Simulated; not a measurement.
# TbNiSb, PBE: a self-consistent calculation at fixed positions

Program: an electronic-structure code (development build), plane waves with its own PAW datasets. The cell is a crystal's, with a point defect. It was generated, and needn't be a real material.

## Input

Lengths are in Å, energies in eV and positions fractional. Keys for the starting density, mixing and convergence are left out.

```yaml
crystal:
  lattice:
    - [0.015815, 3.186863, 3.230054]
    - [3.212236, 0.055866, 3.190004]
    - [3.210736, 3.145313, 0.057365]
  atoms:
    - { symbol: Tb, position: [0.46593, 0.515162, 0.496627] }
    - { symbol: Ni, position: [0.287935, 0.250333, 0.219233] }
    - { symbol: Sb, position: [0.962648, 0.992278, 0.030568] }
kpoints:
  mp_grid: { grid: [5, 5, 5], shift: [0.5, 0.5, 0.0] }
magnetization:
  spin_polarized: false
scf:
  occupations: { method: fermi_dirac }
  lower_state_search: "off"
hamiltonian:
  pseudopotentials: { kind: paw }
  xc: pbe
basis:
  ecutwfc: 420
```

## Result

- Free energy: -22264.9805 eV per cell, -7421.6602 eV per atom (its zero depends on the PAW datasets)
- Energy extrapolated to zero smearing: -22264.5627 eV per cell
- Valence electrons: 52
- k-points at the start of the run: 63
- Spin: not polarised

Electrons near each atom are the smooth valence density's integral over a sphere (radii in Å: Tb 1.40, Ni 1.38, Sb 1.40). The spheres may overlap, only waves up to 11 Å⁻¹ are summed, and the values aren't ionic charges.

| Atom | Electrons |
|---|---|
| Tb 1 | 17.03 |
| Ni 2 | 17.79 |
| Sb 3 | 13.28 |

Long-wave Fourier components of the smooth valence density, as its integral over the cell times exp(-iG·r), in electrons:

| h k l | d, Å | Re | Im |
|---|---|---|---|
| 1 1 1 | 3.715 | -2.22 | 14.0 |
| 1 0 0 | 3.691 | -6.55 | -14.9 |
| 0 1 0 | 3.628 | -2.97 | -13.0 |
| 0 0 1 | 3.626 | -0.33 | -16.8 |
| 0 1 1 | 3.204 | 7.65 | -4.93 |
| 1 1 0 | 3.180 | 7.40 | 7.39 |
| 1 0 1 | 3.137 | 6.97 | 3.83 |
| 2 1 1 | 2.268 | 25.9 | 1.99 |
| 1 2 1 | 2.263 | 27.1 | 0.77 |
| 1 0 -1 | 2.251 | 25.2 | -0.36 |
| 1 1 2 | 2.246 | 26.7 | 2.43 |
| 1 -1 0 | 2.236 | 26.0 | 1.22 |
| 0 1 -1 | 2.200 | 26.0 | -1.65 |
| 1 2 2 | 1.938 | -0.28 | -10.8 |

This state isn't known to be the ground state.
